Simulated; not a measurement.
# CuO6TeBa2, r2SCAN: a self-consistent calculation at fixed positions

Program: an electronic-structure code (development build), plane waves with its own PAW datasets. The cell is a slab in vacuum. It was generated, and needn't be a real material.

## Input

Lengths are in Å, energies in eV and positions fractional. Keys for the starting density, mixing and convergence are left out.

```yaml
crystal:
  lattice:
    - [5.524972, 0.0, 0.0]
    - [2.854313, -5.117416, 0.0]
    - [0.0, 0.0, 20.79782695]
  atoms:
    - { symbol: Cu, position: [0.825997, 0.742289, 0.52016112] }
    - { symbol: O, position: [0.022687, 0.877389, 0.57471925] }
    - { symbol: O, position: [0.158256, 0.596705, 0.46442196] }
    - { symbol: O, position: [0.693134, 0.568704, 0.45943527] }
    - { symbol: O, position: [0.526519, 0.867327, 0.58771847] }
    - { symbol: Te, position: [0.462707, 0.466958, 0.40869654] }
    - { symbol: O, position: [0.067449, 0.314552, 0.59130346] }
    - { symbol: O, position: [0.620107, 0.138226, 0.45209189] }
    - { symbol: Ba, position: [0.524233, 0.348897, 0.5787312] }
    - { symbol: Ba, position: [0.146334, 0.083008, 0.46623867] }
kpoints:
  mp_grid: { grid: [4, 4, 1], shift: [0.5, 0.5, 0.0] }
magnetization:
  spin_polarized: false
scf:
  occupations: { method: fermi_dirac, width: 0.0487 }
  lower_state_search: "off"
hamiltonian:
  pseudopotentials: { kind: paw }
  xc: r2scan
efield:
  axis: 3
  dipole_correction: true
basis:
  ecutwfc: 500
```

## Result

- Free energy: -28962.4189 eV per cell, -2896.2419 eV per atom (its zero depends on the PAW datasets)
- Energy extrapolated to zero smearing: -28962.4025 eV per cell
- Valence electrons: 91
- k-points at the start of the run: 8
- Spin: not polarised

Electrons near each atom are the smooth valence density's integral over a sphere (radii in Å: Cu 1.40, O 0.95, Te 1.40, Ba 1.40). The spheres may overlap, only waves up to 11 Å⁻¹ are summed, and the values aren't ionic charges.

| Atom | Electrons |
|---|---|
| Cu 1 | 18.76 |
| O 2 | 5.43 |
| O 3 | 5.76 |
| O 4 | 5.70 |
| O 5 | 5.37 |
| Te 6 | 14.69 |
| O 7 | 5.35 |
| O 8 | 5.70 |
| Ba 9 | 7.34 |
| Ba 10 | 7.36 |

Long-wave Fourier components of the smooth valence density, as its integral over the cell times exp(-iG·r), in electrons:

| h k l | d, Å | Re | Im |
|---|---|---|---|
| 0 0 1 | 20.798 | -82.8 | 1.04 |
| 0 0 2 | 10.399 | 61.1 | -1.54 |
| 0 0 3 | 6.933 | -33.3 | 1.05 |
| 0 0 4 | 5.199 | 7.82 | 0.53 |
| 0 1 0 | 5.117 | -11.8 | 10.0 |
| 0 1 1 | 4.969 | 7.07 | -3.36 |
| 0 1 -1 | 4.969 | 12.8 | -18.4 |
| 1 1 0 | 4.898 | -2.77 | 12.2 |
| 1 0 0 | 4.825 | -4.52 | 10.3 |
| 1 1 1 | 4.768 | 6.74 | -20.0 |
| 1 1 -1 | 4.768 | 1.75 | -2.78 |
| 1 0 1 | 4.700 | 0.04 | -3.40 |
| 1 0 -1 | 4.700 | 4.69 | -18.0 |
| 0 1 2 | 4.592 | 0.41 | 0.48 |

This state isn't known to be the ground state.
